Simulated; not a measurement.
# H4Ca2N2, PBE: a self-consistent calculation at fixed positions

Program: an electronic-structure code (development build), plane waves with its own PAW datasets. The cell is a known structure type with other elements put in, at an estimated volume. It was generated, and needn't be a real material.

## Input

Lengths are in Å, energies in eV and positions fractional. Keys for the starting density, mixing and convergence are left out.

```yaml
crystal:
  lattice:
    - [4.254151, 0.0, 0.0]
    - [0.0, 3.621502, 0.0]
    - [-0.583364, 0.0, 5.743141]
  atoms:
    - { symbol: H, position: [0.29, 0.04, 0.88] }
    - { symbol: H, position: [0.71, 0.54, 0.12] }
    - { symbol: H, position: [0.71, 0.96, 0.12] }
    - { symbol: H, position: [0.29, 0.46, 0.88] }
    - { symbol: Ca, position: [0.228, 0.25, 0.295] }
    - { symbol: Ca, position: [0.772, 0.75, 0.705] }
    - { symbol: "N", position: [0.289, 0.25, 0.778] }
    - { symbol: "N", position: [0.711, 0.75, 0.222] }
kpoints:
  mp_grid: { grid: [4, 5, 3], shift: [0.0, 0.0, 0.0] }
magnetization:
  spin_polarized: false
scf:
  occupations: { method: fermi_dirac }
  lower_state_search: "off"
hamiltonian:
  pseudopotentials: { kind: paw }
  xc: pbe
basis:
  ecutwfc: 420
```

## Result

- Free energy: -4466.0937 eV per cell, -558.2617 eV per atom (its zero depends on the PAW datasets)
- Energy extrapolated to zero smearing: -4466.0266 eV per cell
- Valence electrons: 34
- k-points at the start of the run: 21
- Spin: not polarised

Electrons near each atom are the smooth valence density's integral over a sphere (radii in Å: H 0.66, Ca 1.40, N 1.02). The spheres may overlap, only waves up to 11 Å⁻¹ are summed, and the values aren't ionic charges.

| Atom | Electrons |
|---|---|
| H 1 | 1.10 |
| H 2 | 1.10 |
| H 3 | 1.10 |
| H 4 | 1.10 |
| Ca 5 | 8.48 |
| Ca 6 | 8.48 |
| N 7 | 5.32 |
| N 8 | 5.32 |

Long-wave Fourier components of the smooth valence density, as its integral over the cell times exp(-iG·r), in electrons:

| h k l | d, Å | Re | Im |
|---|---|---|---|
| 0 0 1 | 5.743 | -0.58 | 0.00 |
| 1 0 0 | 4.232 | -0.78 | 0.00 |
| 1 0 -1 | 3.584 | 1.78 | 0.00 |
| 1 0 1 | 3.254 | -3.92 | 0.00 |
| 0 1 1 | 3.063 | -3.36 | 0.00 |
| 0 1 -1 | 3.063 | 3.36 | 0.00 |
| 0 0 2 | 2.872 | -15.3 | 0.00 |
| 1 1 0 | 2.752 | -17.2 | 0.00 |
| 1 -1 0 | 2.752 | 17.2 | 0.00 |
| 1 1 -1 | 2.548 | 4.15 | 0.00 |
| 1 -1 -1 | 2.548 | -4.15 | 0.00 |
| 1 0 -2 | 2.496 | -8.65 | 0.00 |
| 1 1 1 | 2.420 | -1.41 | 0.00 |
| 1 -1 1 | 2.420 | 1.41 | 0.00 |

This state isn't known to be the ground state.
